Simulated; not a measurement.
# Os2Si2Sm, PBE: a self-consistent calculation at fixed positions

Program: an electronic-structure code (development build), plane waves with its own PAW datasets. The cell matches entry 1538223 of the Crystallography Open Database, at 0.997 times its volume per atom.

## Input

Lengths are in Å, energies in eV and positions fractional. Keys for the starting density, mixing and convergence are left out.

```yaml
crystal:
  lattice:
    - [0.0, 4.144961, 0.0]
    - [4.144961, 0.0, 0.0]
    - [2.072481, 2.072481, -4.901324]
  atoms:
    - { symbol: Os, position: [0.75, 0.25, 0.5] }
    - { symbol: Os, position: [0.25, 0.75, 0.5] }
    - { symbol: Si, position: [0.375, 0.375, 0.25] }
    - { symbol: Si, position: [0.625, 0.625, 0.75] }
    - { symbol: Sm, position: [0.0, 0.0, 0.0] }
kpoints:
  mp_grid: { grid: [5, 5, 4], shift: [0.5, 0.5, 0.0] }
magnetization:
  spin_polarized: false
scf:
  occupations: { method: fermi_dirac }
  lower_state_search: "off"
hamiltonian:
  pseudopotentials: { kind: paw }
  xc: pbe
basis:
  ecutwfc: 420
```

## Result

- Free energy: -32284.2104 eV per cell, -6456.8421 eV per atom (its zero depends on the PAW datasets)
- Energy extrapolated to zero smearing: -32283.8454 eV per cell
- Valence electrons: 56
- k-points at the start of the run: 33
- Spin: not polarised

Electrons near each atom are the smooth valence density's integral over a sphere (radii in Å: Os 1.40, Si 1.40, Sm 1.40). The spheres may overlap, only waves up to 11 Å⁻¹ are summed, and the values aren't ionic charges.

| Atom | Electrons |
|---|---|
| Os 1 | 15.10 |
| Os 2 | 15.10 |
| Si 3 | 4.08 |
| Si 4 | 4.08 |
| Sm 5 | 13.72 |

Long-wave Fourier components of the smooth valence density, as its integral over the cell times exp(-iG·r), in electrons:

| h k l | d, Å | Re | Im |
|---|---|---|---|
| 0 0 1 | 4.901 | -13.4 | 0.00 |
| 0 1 0 | 3.818 | 8.00 | 0.00 |
| 1 0 0 | 3.818 | 8.00 | 0.00 |
| 0 1 1 | 3.818 | 8.01 | 0.00 |
| 1 0 1 | 3.818 | 8.01 | 0.00 |
| 1 -1 0 | 2.931 | -7.30 | 0.00 |
| 1 1 1 | 2.931 | -7.30 | 0.00 |
| 0 1 2 | 2.566 | 8.18 | 0.00 |
| 0 1 -1 | 2.566 | 8.18 | 0.00 |
| 1 0 2 | 2.566 | 8.18 | 0.00 |
| 1 0 -1 | 2.566 | 8.18 | 0.00 |
| 1 -1 1 | 2.515 | 21.7 | 0.00 |
| 1 -1 -1 | 2.515 | 21.7 | 0.00 |
| 1 1 0 | 2.515 | 21.7 | 0.00 |

This state isn't known to be the ground state.
